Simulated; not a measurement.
# YFeSi3, PBE with spin-orbit coupling: a self-consistent calculation at fixed positions

Program: an electronic-structure code (development build), plane waves with its own PAW datasets. The cell is a known structure type with other elements put in, then strained and with its atoms displaced. It was generated, and needn't be a real material.

## Input

Lengths are in Å, energies in eV and positions fractional. Keys for the starting density, mixing and convergence are left out.

```yaml
crystal:
  lattice:
    - [-0.019866, 4.266295, -0.018451]
    - [4.221367, -0.019866, 0.057489]
    - [2.035093, 2.144287, -4.751753]
  atoms:
    - { symbol: "Y", position: [0.01727, 0.985301, 0.997138] }
    - { symbol: Fe, position: [0.625363, 0.709955, 0.710652], spin: 4, spin_axis: [0.36365, 0.38316, -0.84909] }
    - { symbol: Si, position: [0.406901, 0.421232, 0.136793] }
    - { symbol: Si, position: [0.778022, 0.250559, 0.483949] }
    - { symbol: Si, position: [0.222994, 0.738898, 0.478321] }
kpoints:
  mp_grid: { grid: [5, 5, 4], shift: [0.5, 0.0, 0.5] }
magnetization:
  noncollinear: true
  spin_orbit: true
scf:
  occupations: { method: fermi_dirac }
hamiltonian:
  pseudopotentials: { kind: paw_fr }
  xc: pbe
basis:
  ecutwfc: 420
```

## Result

- Free energy: -10239.4664 eV per cell, -2047.8933 eV per atom (its zero depends on the PAW datasets)
- Energy extrapolated to zero smearing: -10239.4255 eV per cell
- Valence electrons: 39
- k-points at the start of the run: 100
- Spin: spinor wavefunctions, with every site's spin moment under 0.01 μB

Electrons near each atom are the smooth valence density's integral over a sphere (radii in Å: Y 1.40, Fe 1.40, Si 1.40). The spheres may overlap, only waves up to 11 Å⁻¹ are summed, and the values aren't ionic charges.

| Atom | Electrons |
|---|---|
| Y 1 | 8.86 |
| Fe 2 | 16.34 |
| Si 3 | 3.69 |
| Si 4 | 3.51 |
| Si 5 | 3.36 |

Long-wave Fourier components of the smooth valence density, as its integral over the cell times exp(-iG·r), in electrons:

| h k l | d, Å | Re | Im |
|---|---|---|---|
| 0 0 1 | 4.770 | 1.24 | 11.3 |
| 1 0 1 | 3.907 | -2.55 | -11.5 |
| 0 1 0 | 3.899 | 1.71 | 12.5 |
| 1 0 0 | 3.882 | -3.46 | 7.48 |
| 0 1 1 | 3.821 | -6.36 | -4.76 |
| 1 -1 0 | 3.014 | 14.0 | 5.02 |
| 1 1 1 | 2.986 | 15.2 | -3.39 |
| 1 -1 1 | 2.578 | -1.45 | 6.28 |
| 0 1 -1 | 2.574 | 14.5 | -0.25 |
| 1 0 2 | 2.560 | 14.1 | -2.72 |
| 1 1 0 | 2.547 | 0.32 | -8.35 |
| 1 0 -1 | 2.539 | 12.8 | 4.17 |
| 1 -1 -1 | 2.519 | 8.30 | -10.4 |
| 1 1 2 | 2.516 | 6.04 | 10.3 |

This state isn't known to be the ground state.
